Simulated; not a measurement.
# In2Si2O6, PBEsol: a self-consistent calculation at fixed positions

Program: an electronic-structure code (development build), plane waves with its own PAW datasets. The cell is a slab in vacuum. It was generated, and needn't be a real material.

## Input

Lengths are in Å, energies in eV and positions fractional. Keys for the starting density, mixing and convergence are left out.

```yaml
crystal:
  lattice:
    - [5.047808, 0.0, 0.0]
    - [0.035644, -7.810699, 0.0]
    - [0.0, 0.0, 19.03052839]
  atoms:
    - { symbol: In, position: [0.926377, 0.064322, 0.44900842] }
    - { symbol: In, position: [0.925259, 0.56842, 0.4471565] }
    - { symbol: Si, position: [0.42398, 0.815713, 0.44692146] }
    - { symbol: Si, position: [0.425109, 0.312628, 0.44720431] }
    - { symbol: O, position: [0.108988, 0.817016, 0.44665076] }
    - { symbol: O, position: [0.075495, 0.103869, 0.55334924] }
    - { symbol: O, position: [0.57736, 0.942373, 0.49485027] }
    - { symbol: O, position: [0.732951, 0.309504, 0.44842488] }
    - { symbol: O, position: [0.269573, 0.446824, 0.49399036] }
    - { symbol: O, position: [0.777, 0.605628, 0.55074601] }
kpoints:
  mp_grid: { grid: [4, 3, 1], shift: [0.0, 0.0, 0.0] }
magnetization:
  spin_polarized: false
scf:
  occupations: { method: fermi_dirac }
  lower_state_search: "off"
hamiltonian:
  pseudopotentials: { kind: paw }
  xc: pbesol
efield:
  axis: 3
  dipole_correction: true
basis:
  ecutwfc: 420
```

## Result

- Free energy: -15647.8633 eV per cell, -1564.7863 eV per atom (its zero depends on the PAW datasets)
- Energy extrapolated to zero smearing: -15647.6519 eV per cell
- Valence electrons: 70
- k-points at the start of the run: 7
- Spin: not polarised

Electrons near each atom are the smooth valence density's integral over a sphere (radii in Å: In 1.40, Si 1.40, O 0.95). The spheres may overlap, only waves up to 11 Å⁻¹ are summed, and the values aren't ionic charges.

| Atom | Electrons |
|---|---|
| In 1 | 11.50 |
| In 2 | 11.47 |
| Si 3 | 5.45 |
| Si 4 | 5.49 |
| O 5 | 5.81 |
| O 6 | 5.27 |
| O 7 | 5.74 |
| O 8 | 5.82 |
| O 9 | 5.71 |
| O 10 | 5.27 |

Long-wave Fourier components of the smooth valence density, as its integral over the cell times exp(-iG·r), in electrons:

| h k l | d, Å | Re | Im |
|---|---|---|---|
| 0 0 1 | 19.030 | -65.9 | -10.8 |
| 0 0 2 | 9.515 | 54.7 | 19.4 |
| 0 1 0 | 7.811 | 0.40 | 0.35 |
| 0 1 1 | 7.226 | -0.19 | -0.24 |
| 0 1 -1 | 7.226 | -0.57 | -0.38 |
| 0 0 3 | 6.343 | -39.1 | -24.3 |
| 0 1 2 | 6.037 | 0.01 | 0.12 |
| 0 1 -2 | 6.037 | 0.62 | 0.32 |
| 1 0 0 | 5.048 | 17.9 | 8.98 |
| 0 1 3 | 4.924 | 0.09 | -0.04 |
| 0 1 -3 | 4.924 | -0.53 | -0.16 |
| 1 0 1 | 4.879 | -14.8 | -11.9 |
| 1 0 -1 | 4.879 | -18.3 | -4.85 |
| 0 0 4 | 4.758 | 22.2 | 25.2 |

This state isn't known to be the ground state.
